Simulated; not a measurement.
# SrSnHGa, a composed functional: a self-consistent calculation at fixed positions

Program: an electronic-structure code (development build), plane waves with its own PAW datasets. The cell is strained, with displaced atoms. It was generated, and needn't be a real material.

## Input

Lengths are in Å, energies in eV and positions fractional. Keys for the starting density, mixing and convergence are left out.

```yaml
crystal:
  lattice:
    - [4.532842, -0.045209, -0.039202]
    - [-2.305573, 3.86405, 0.005604]
    - [-0.045395, -0.018716, 5.177619]
  atoms:
    - { symbol: Sr, position: [0.974405, 0.002733, 0.031164] }
    - { symbol: Sn, position: [0.334516, 0.687514, 0.453238] }
    - { symbol: H, position: [0.653835, 0.34852, 0.929016] }
    - { symbol: Ga, position: [0.68618, 0.329103, 0.620358] }
kpoints:
  mp_grid: { grid: [3, 3, 2], shift: [0, 0, 0] }
magnetization:
  spin_polarized: false
scf:
  occupations: { method: fermi_dirac }
hamiltonian:
  pseudopotentials: { kind: paw }
  xc: { preset: r2scan0, exx: 0.228 }
basis:
  ecutwfc: 500
```

## Result

The hybrid ran on the mesh above. Its free energy and density were then corrected to a 5×5×4 mesh, by adding the change that an r2SCAN run showed between the two meshes.

- Free energy: -13400.7138 eV per cell, -3350.1785 eV per atom (its zero depends on the PAW datasets)
- Valence electrons: 38
- k-points at the start of the run: 10
- Spin: not polarised

Electrons near each atom are the smooth valence density's integral over a sphere (radii in Å: Sr 1.40, Sn 1.40, H 0.66, Ga 1.40). The spheres may overlap, only waves up to 11 Å⁻¹ are summed, and the values aren't ionic charges.

| Atom | Electrons |
|---|---|
| Sr 1 | 7.97 |
| Sn 2 | 12.38 |
| H 3 | 0.70 |
| Ga 4 | 12.18 |

Long-wave Fourier components of the smooth valence density, as its integral over the cell times exp(-iG·r), in electrons:

| h k l | d, Å | Re | Im |
|---|---|---|---|
| 0 0 1 | 5.177 | -11.3 | 3.39 |
| 1 -1 0 | 3.938 | -6.92 | 0.23 |
| 1 0 0 | 3.869 | -3.73 | 2.48 |
| 0 1 0 | 3.841 | -3.33 | -0.59 |
| 1 -1 -1 | 3.152 | 6.11 | 2.54 |
| 1 0 -1 | 3.127 | 19.2 | 4.37 |
| 1 -1 1 | 3.117 | 20.8 | -4.43 |
| 0 1 -1 | 3.096 | 2.45 | 1.07 |
| 0 1 1 | 3.074 | 18.5 | -5.24 |
| 1 0 1 | 3.072 | 2.78 | -0.31 |
| 0 0 2 | 2.588 | 10.2 | -5.39 |
| 2 -1 0 | 2.266 | 16.7 | -0.19 |
| 1 -2 0 | 2.249 | 16.7 | 0.92 |
| 1 1 0 | 2.210 | 16.7 | -1.12 |

This state isn't known to be the ground state.
